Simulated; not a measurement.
# Fe2O2Br2, PBE: a self-consistent calculation at fixed positions

Program: an electronic-structure code (development build), plane waves with its own PAW datasets. The cell is a known structure type with other elements put in, then strained and with its atoms displaced. It was generated, and needn't be a real material.

## Input

Lengths are in Å, energies in eV and positions fractional. Keys for the starting density, mixing and convergence are left out.

```yaml
crystal:
  lattice:
    - [3.888869, -0.003715, -0.001572]
    - [-0.003269, 3.427459, -0.012175]
    - [-0.003206, -0.028223, 7.899957]
  atoms:
    - { symbol: Fe, position: [0.000294, 0.486327, 0.091166], spin: 4, spin_axis: [0.44699, -0.00362, 0.89453] }
    - { symbol: Fe, position: [0.485772, 0.026023, 0.906268], spin: 4, spin_axis: [0.44744, 0.00276, -0.89431] }
    - { symbol: O, position: [0.9957, 0.994603, 0.913663] }
    - { symbol: O, position: [0.494795, 0.483114, 0.079701] }
    - { symbol: Br, position: [0.011766, 0.997165, 0.310627] }
    - { symbol: Br, position: [0.486346, 0.512549, 0.710018] }
kpoints:
  mp_grid: { grid: [5, 5, 3], shift: [0.0, 0.5, 0.0] }
magnetization:
  noncollinear: true
  spin_orbit: false
scf:
  occupations: { method: fermi_dirac }
hamiltonian:
  pseudopotentials: { kind: paw }
  xc: pbe
basis:
  ecutwfc: 420
```

## Result

- Free energy: -15661.3656 eV per cell, -2610.2276 eV per atom (its zero depends on the PAW datasets)
- Energy extrapolated to zero smearing: -15661.2779 eV per cell
- Valence electrons: 58
- k-points at the start of the run: 38
- Spin: spinor wavefunctions
- Total spin moment of the cell: about (6.3, 0.0, 0.8) μB

Electrons near each atom are the smooth valence density's integral over a sphere (radii in Å: Fe 1.40, O 0.95, Br 1.40). The spheres may overlap, only waves up to 11 Å⁻¹ are summed, and the values aren't ionic charges. The spin moments are the program's own, under a smooth weight round each atom that overlaps its neighbours', so an atom can show some of a neighbour's spin and they needn't add up to the total.

| Atom | Electrons | Spin moment (x, y, z), μB |
|---|---|---|
| Fe 1 | 15.74 | 3.22, -0.01, 0.42 |
| Fe 2 | 16.08 | 2.10, 0.00, 0.24 |
| O 3 | 5.63 | 0.55, 0.00, 0.07 |
| O 4 | 5.63 | 0.50, 0.00, 0.06 |
| Br 5 | 6.13 | 0.19, 0.00, 0.03 |
| Br 6 | 6.19 | 0.05, 0.00, 0.01 |

Long-wave Fourier components of the smooth valence density, as its integral over the cell times exp(-iG·r), in electrons:

| h k l | d, Å | Re | Im |
|---|---|---|---|
| 0 0 1 | 7.900 | 31.2 | 0.63 |
| 0 0 2 | 3.950 | 8.42 | 1.36 |
| 1 0 0 | 3.889 | 0.02 | -1.84 |
| 1 0 -1 | 3.490 | -0.96 | 14.5 |
| 1 0 1 | 3.488 | 0.04 | -16.1 |
| 0 1 0 | 3.427 | -0.01 | -3.02 |
| 0 1 -1 | 3.152 | -0.63 | -14.0 |
| 0 1 1 | 3.136 | -0.60 | 8.46 |
| 1 0 -2 | 2.772 | -0.31 | 9.75 |
| 1 0 2 | 2.770 | 1.05 | -9.93 |
| 0 0 3 | 2.633 | -0.23 | -0.73 |
| 0 1 -2 | 2.598 | -0.65 | -29.4 |
| 0 1 2 | 2.580 | 0.00 | 26.6 |
| 1 -1 0 | 2.574 | -8.28 | -1.86 |

This state isn't known to be the ground state.
